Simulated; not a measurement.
# RuCo, PBE: a self-consistent calculation at fixed positions

Program: an electronic-structure code (development build), plane waves with its own PAW datasets. The cell is a known structure type with other elements put in, then strained and with its atoms displaced. It was generated, and needn't be a real material.

## Input

Lengths are in Å, energies in eV and positions fractional. Keys for the starting density, mixing and convergence are left out.

```yaml
crystal:
  lattice:
    - [2.977313, 0.001596, -0.003867]
    - [0.001596, 2.98817, 0.001348]
    - [-0.003867, 0.001348, 2.984861]
  atoms:
    - { symbol: Ru, position: [0.003172, 0.936004, 0.058437] }
    - { symbol: Co, position: [0.502626, 0.453625, 0.548338] }
kpoints:
  mp_grid: { grid: [6, 6, 6], shift: [0.5, 0.5, 0.5] }
magnetization:
  spin_polarized: false
scf:
  occupations: { method: fermi_dirac }
  lower_state_search: "off"
hamiltonian:
  pseudopotentials: { kind: paw }
  xc: pbe
basis:
  ecutwfc: 420
```

## Result

- Free energy: -11003.9426 eV per cell, -5501.9713 eV per atom (its zero depends on the PAW datasets)
- Energy extrapolated to zero smearing: -11003.8514 eV per cell
- Valence electrons: 33
- k-points at the start of the run: 108
- Spin: not polarised

Electrons near each atom are the smooth valence density's integral over a sphere (radii in Å: Ru 1.40, Co 1.39). The spheres may overlap, only waves up to 11 Å⁻¹ are summed, and the values aren't ionic charges.

| Atom | Electrons |
|---|---|
| Ru 1 | 15.19 |
| Co 2 | 16.90 |

Long-wave Fourier components of the smooth valence density, as its integral over the cell times exp(-iG·r), in electrons:

| h k l | d, Å | Re | Im |
|---|---|---|---|
| 0 1 0 | 2.988 | -3.22 | 0.15 |
| 0 0 1 | 2.985 | -3.05 | 0.32 |
| 1 0 0 | 2.977 | -3.00 | 0.02 |
| 0 1 1 | 2.113 | 16.2 | 0.09 |
| 0 1 -1 | 2.111 | 12.7 | 9.93 |
| 1 0 -1 | 2.111 | 15.4 | 4.95 |
| 1 1 0 | 2.110 | 15.4 | 5.03 |
| 1 -1 0 | 2.108 | 15.2 | -5.57 |
| 1 0 1 | 2.105 | 15.2 | -5.48 |
| 1 1 -1 | 1.724 | -3.74 | -1.56 |
| 1 -1 -1 | 1.724 | -3.93 | -0.20 |
| 1 1 1 | 1.722 | -3.93 | 0.30 |
| 1 -1 1 | 1.720 | -3.71 | 1.67 |
| 0 2 0 | 1.494 | 8.02 | 6.09 |

This state isn't known to be the ground state.
